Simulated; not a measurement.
# Pb4H2, PBE: a self-consistent calculation at fixed positions

Program: an electronic-structure code (development build), plane waves with its own PAW datasets. The cell is disordered. It was generated, and needn't be a real material.

## Input

Lengths are in Å, energies in eV and positions fractional. Keys for the starting density, mixing and convergence are left out.

```yaml
crystal:
  lattice:
    - [5.537269, -0.824966, 0.284071]
    - [-0.818082, 6.1096, 0.166851]
    - [-0.94777, 0.251935, 5.010056]
  atoms:
    - { symbol: Pb, position: [0.504835, 0.563131, 0.724626] }
    - { symbol: Pb, position: [0.548759, 0.007446, 0.253026] }
    - { symbol: Pb, position: [0.049266, 0.545437, 0.120964] }
    - { symbol: Pb, position: [0.10804, 0.031877, 0.646022] }
    - { symbol: H, position: [0.051689, 0.604626, 0.612888] }
    - { symbol: H, position: [0.812192, 0.186996, 0.873406] }
kpoints:
  mp_grid: { grid: [4, 3, 4], shift: [0.0, 0.0, 0.0] }
magnetization:
  spin_polarized: false
scf:
  occupations: { method: fermi_dirac }
  lower_state_search: "off"
hamiltonian:
  pseudopotentials: { kind: paw }
  xc: pbe
basis:
  ecutwfc: 420
```

## Result

- Free energy: -47654.6944 eV per cell, -7942.4491 eV per atom (its zero depends on the PAW datasets)
- Energy extrapolated to zero smearing: -47654.6381 eV per cell
- Valence electrons: 58
- k-points at the start of the run: 26
- Spin: not polarised

Electrons near each atom are the smooth valence density's integral over a sphere (radii in Å: Pb 1.40, H 0.66). The spheres may overlap, only waves up to 11 Å⁻¹ are summed, and the values aren't ionic charges.

| Atom | Electrons |
|---|---|
| Pb 1 | 11.87 |
| Pb 2 | 11.88 |
| Pb 3 | 11.87 |
| Pb 4 | 11.87 |
| H 5 | 0.54 |
| H 6 | 0.53 |

Long-wave Fourier components of the smooth valence density, as its integral over the cell times exp(-iG·r), in electrons:

| h k l | d, Å | Re | Im |
|---|---|---|---|
| 0 1 0 | 5.915 | 0.76 | 4.58 |
| 1 0 0 | 5.351 | -1.27 | -6.11 |
| 0 0 1 | 5.044 | -0.68 | 2.21 |
| 1 -1 0 | 4.625 | -2.94 | 2.21 |
| 0 1 1 | 3.966 | -10.7 | -3.04 |
| 1 0 -1 | 3.909 | -1.53 | 2.03 |
| 0 1 -1 | 3.722 | -9.32 | 5.88 |
| 1 -1 -1 | 3.702 | -14.7 | -25.8 |
| 1 1 0 | 3.530 | -1.53 | -1.73 |
| 1 0 1 | 3.471 | 7.42 | 2.05 |
| 1 -1 1 | 3.176 | -8.77 | 27.3 |
| 0 2 0 | 2.958 | 25.0 | -13.9 |
| 1 1 -1 | 2.947 | -19.7 | -15.1 |
| 1 -2 0 | 2.940 | 1.42 | -3.30 |

This state isn't known to be the ground state.
